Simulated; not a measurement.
# TaSe2Pb, r2SCAN: a self-consistent calculation at fixed positions

Program: an electronic-structure code (development build), plane waves with its own PAW datasets. The cell matches entry 1537921 of the Crystallography Open Database, at 0.991 times its volume per atom.

## Input

Lengths are in Å, energies in eV and positions fractional. Keys for the starting density, mixing and convergence are left out.

```yaml
crystal:
  lattice:
    - [3.429876, 0.0, 0.0]
    - [-1.714938, 2.970362, 0.0]
    - [0.0, 0.0, 9.322482]
  atoms:
    - { symbol: Ta, position: [0.3333, 0.6667, 0.5] }
    - { symbol: Se, position: [0.0, 0.0, 0.31] }
    - { symbol: Se, position: [0.0, 0.0, 0.69] }
    - { symbol: Pb, position: [0.0, 0.0, 0.0] }
kpoints:
  mp_grid: { grid: [6, 6, 2], shift: [0.0, 0.0, 0.0] }
magnetization:
  spin_polarized: false
scf:
  occupations: { method: fermi_dirac }
  lower_state_search: "off"
hamiltonian:
  pseudopotentials: { kind: paw }
  xc: r2scan
basis:
  ecutwfc: 500
```

## Result

- Free energy: -32824.3206 eV per cell, -8206.0802 eV per atom (its zero depends on the PAW datasets)
- Energy extrapolated to zero smearing: -32824.2924 eV per cell
- Valence electrons: 59
- k-points at the start of the run: 26
- Spin: not polarised

Electrons near each atom are the smooth valence density's integral over a sphere (radii in Å: Ta 1.40, Se 1.40, Pb 1.40). The spheres may overlap, only waves up to 11 Å⁻¹ are summed, and the values aren't ionic charges.

| Atom | Electrons |
|---|---|
| Ta 1 | 11.12 |
| Se 2 | 15.20 |
| Se 3 | 15.20 |
| Pb 4 | 11.98 |

Long-wave Fourier components of the smooth valence density, as its integral over the cell times exp(-iG·r), in electrons:

| h k l | d, Å | Re | Im |
|---|---|---|---|
| 0 0 1 | 9.322 | -10.3 | 0.00 |
| 0 0 2 | 4.661 | 0.34 | 0.00 |
| 0 0 3 | 3.107 | 21.3 | 0.00 |
| 0 1 0 | 2.970 | 25.8 | 5.57 |
| 1 0 0 | 2.970 | 25.8 | -5.57 |
| 1 -1 0 | 2.970 | 25.8 | 5.57 |
| 0 1 1 | 2.830 | 2.31 | -5.22 |
| 0 1 -1 | 2.830 | 2.31 | -5.22 |
| 1 0 1 | 2.830 | 2.31 | 5.22 |
| 1 0 -1 | 2.830 | 2.31 | 5.22 |
| 1 -1 1 | 2.830 | 2.31 | -5.22 |
| 1 -1 -1 | 2.830 | 2.31 | -5.22 |
| 0 1 2 | 2.505 | -10.5 | 4.38 |
| 0 1 -2 | 2.505 | -10.5 | 4.38 |

This state isn't known to be the ground state.
